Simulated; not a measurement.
# NaMnZr2F11Fe, a composed functional: a self-consistent calculation at fixed positions

Program: an electronic-structure code (development build), plane waves with its own PAW datasets. The cell is a crystal's, with a point defect. It was generated, and needn't be a real material.

## Input

Lengths are in Å, energies in eV and positions fractional. Keys for the starting density, mixing and convergence are left out.

```yaml
crystal:
  lattice:
    - [4.551523, 3.438588, 0.020963]
    - [4.500357, -3.369629, -0.020391]
    - [3.402311, -0.016619, -6.988014]
  atoms:
    - { symbol: Na, position: [0.996274, 0.00148, 0.015199] }
    - { symbol: Mn, position: [0.020406, 0.999853, 0.489039] }
    - { symbol: Zr, position: [0.502633, 0.486444, 0.771476] }
    - { symbol: Zr, position: [0.487937, 0.514255, 0.224447] }
    - { symbol: F, position: [0.512756, 0.499041, 0.506946] }
    - { symbol: F, position: [0.344477, 0.674208, 0.995074] }
    - { symbol: F, position: [0.643976, 0.297149, 0.025933] }
    - { symbol: F, position: [0.263063, 0.227342, 0.355118] }
    - { symbol: F, position: [0.749988, 0.72957, 0.658033] }
    - { symbol: F, position: [0.265748, 0.285716, 0.887272] }
    - { symbol: F, position: [0.738533, 0.723876, 0.108861] }
    - { symbol: F, position: [0.208577, 0.81914, 0.701643] }
    - { symbol: F, position: [0.185872, 0.779847, 0.313705] }
    - { symbol: F, position: [0.747553, 0.210104, 0.315764] }
    - { symbol: F, position: [0.793922, 0.225208, 0.700886] }
    - { symbol: Fe, position: [0.362559, 0.112026, 0.140039] }
kpoints:
  mp_grid: { grid: [4, 4, 3], shift: [0.0, 0.5, 0.5] }
magnetization:
  spin_polarized: false
scf:
  occupations: { method: cold, width: 0.0483 }
  lower_state_search: "off"
hamiltonian:
  pseudopotentials: { kind: paw }
  xc: { exchange: pbe, correlation: lda }
basis:
  ecutwfc: 420
```

## Result

- Free energy: -27393.2297 eV per cell, -1712.0769 eV per atom (its zero depends on the PAW datasets)
- Energy extrapolated to zero smearing: -27393.2308 eV per cell
- Valence electrons: 141
- k-points at the start of the run: 24
- Spin: not polarised

Electrons near each atom are the smooth valence density's integral over a sphere (radii in Å: Na 1.40, Mn 1.40, Zr 1.40, F 0.96, Fe 1.40). The spheres may overlap, only waves up to 11 Å⁻¹ are summed, and the values aren't ionic charges.

| Atom | Electrons |
|---|---|
| Na 1 | 8.38 |
| Mn 2 | 14.51 |
| Zr 3 | 10.91 |
| Zr 4 | 10.65 |
| F 5 | 6.79 |
| F 6 | 6.82 |
| F 7 | 6.85 |
| F 8 | 6.84 |
| F 9 | 6.75 |
| F 10 | 6.88 |
| F 11 | 6.80 |
| F 12 | 6.73 |
| F 13 | 6.80 |
| F 14 | 6.76 |
| F 15 | 6.78 |
| Fe 16 | 16.11 |

Long-wave Fourier components of the smooth valence density, as its integral over the cell times exp(-iG·r), in electrons:

| h k l | d, Å | Re | Im |
|---|---|---|---|
| 0 0 1 | 6.988 | 6.56 | -12.7 |
| 1 0 0 | 5.271 | -16.1 | -11.8 |
| 0 1 0 | 5.173 | 6.65 | -9.84 |
| 1 0 1 | 4.903 | -26.5 | 1.20 |
| 0 1 1 | 4.883 | -11.8 | -15.8 |
| 1 1 1 | 4.468 | -15.1 | 11.5 |
| 1 1 0 | 4.069 | 39.6 | -1.59 |
| 1 0 -1 | 3.743 | -6.10 | -11.6 |
| 0 1 -1 | 3.682 | 5.21 | 4.82 |
| 1 1 2 | 3.519 | 0.78 | 11.0 |
| 0 0 2 | 3.494 | 0.54 | -12.4 |
| 1 -1 0 | 3.404 | 33.4 | -18.2 |
| 0 1 2 | 3.381 | 25.9 | -5.78 |
| 1 0 2 | 3.368 | 29.6 | 8.98 |

This state isn't known to be the ground state.
